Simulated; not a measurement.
# Nb2F12Li4Cl, PBE: a self-consistent calculation at fixed positions

Program: an electronic-structure code (development build), plane waves with its own PAW datasets. The cell is a crystal's, with a point defect. It was generated, and needn't be a real material.

## Input

Lengths are in Å, energies in eV and positions fractional. Keys for the starting density, mixing and convergence are left out.

```yaml
crystal:
  lattice:
    - [2.527469, 4.495466, -0.133773]
    - [-2.658631, 4.571192, -0.114045]
    - [-0.036704, -0.266195, 9.396113]
  atoms:
    - { symbol: Nb, position: [0.997291, 0.991805, 0.99514] }
    - { symbol: Nb, position: [0.993898, 0.008347, 0.507054] }
    - { symbol: F, position: [0.346927, 0.662802, 0.133133] }
    - { symbol: F, position: [0.339989, 0.664199, 0.629669] }
    - { symbol: F, position: [0.971145, 0.341814, 0.140637] }
    - { symbol: F, position: [0.001025, 0.344764, 0.63078] }
    - { symbol: F, position: [0.670106, 0.984718, 0.128241] }
    - { symbol: F, position: [0.677213, 0.006435, 0.629808] }
    - { symbol: F, position: [0.003384, 0.673585, 0.364585] }
    - { symbol: F, position: [0.001475, 0.672454, 0.872354] }
    - { symbol: F, position: [0.649582, 0.33877, 0.365672] }
    - { symbol: F, position: [0.6677, 0.339012, 0.867997] }
    - { symbol: F, position: [0.320856, 0.997439, 0.362935] }
    - { symbol: F, position: [0.32074, 0.001311, 0.874235] }
    - { symbol: Li, position: [0.32879, 0.336861, 0.251366] }
    - { symbol: Li, position: [0.315285, 0.353729, 0.749315] }
    - { symbol: Li, position: [0.656423, 0.679162, 0.253942] }
    - { symbol: Li, position: [0.668569, 0.656517, 0.752365] }
    - { symbol: Cl, position: [0.38781, 0.245363, 0.018559] }
kpoints:
  mp_grid: { grid: [4, 4, 2], shift: [0.0, 0.0, 0.5] }
magnetization:
  spin_polarized: false
scf:
  occupations: { method: fermi_dirac }
  lower_state_search: "off"
hamiltonian:
  pseudopotentials: { kind: paw }
  xc: pbe
basis:
  ecutwfc: 420
```

## Result

- Free energy: -20713.2260 eV per cell, -1090.1698 eV per atom (its zero depends on the PAW datasets)
- Energy extrapolated to zero smearing: -20712.9705 eV per cell
- Valence electrons: 129
- k-points at the start of the run: 16
- Spin: not polarised

Electrons near each atom are the smooth valence density's integral over a sphere (radii in Å: Nb 1.40, F 0.96, Li 1.40, Cl 1.28). The spheres may overlap, only waves up to 11 Å⁻¹ are summed, and the values aren't ionic charges.

| Atom | Electrons |
|---|---|
| Nb 1 | 11.18 |
| Nb 2 | 11.02 |
| F 3 | 6.70 |
| F 4 | 6.70 |
| F 5 | 6.71 |
| F 6 | 6.71 |
| F 7 | 6.80 |
| F 8 | 6.69 |
| F 9 | 6.69 |
| F 10 | 6.73 |
| F 11 | 6.68 |
| F 12 | 6.73 |
| F 13 | 6.68 |
| F 14 | 6.76 |
| Li 15 | 3.49 |
| Li 16 | 3.27 |
| Li 17 | 3.45 |
| Li 18 | 3.20 |
| Cl 19 | 6.69 |

Long-wave Fourier components of the smooth valence density, as its integral over the cell times exp(-iG·r), in electrons:

| h k l | d, Å | Re | Im |
|---|---|---|---|
| 0 0 1 | 9.385 | 6.66 | -0.91 |
| 0 0 2 | 4.692 | 7.80 | -1.17 |
| 0 1 0 | 4.557 | 12.6 | -3.88 |
| 1 1 0 | 4.527 | 12.6 | 3.55 |
| 1 0 0 | 4.443 | 9.91 | -2.25 |
| 1 1 -1 | 4.169 | -2.86 | 1.89 |
| 0 1 -1 | 4.132 | 0.41 | -3.53 |
| 1 0 -1 | 4.071 | -3.48 | -4.20 |
| 0 1 1 | 4.067 | 0.68 | -2.94 |
| 1 1 1 | 3.991 | -3.66 | 3.92 |
| 1 0 1 | 3.962 | -3.86 | -0.37 |
| 1 1 -2 | 3.353 | 15.2 | 3.00 |
| 0 1 -2 | 3.303 | 20.3 | -4.03 |
| 1 0 -2 | 3.284 | 12.7 | -2.90 |

This state isn't known to be the ground state.
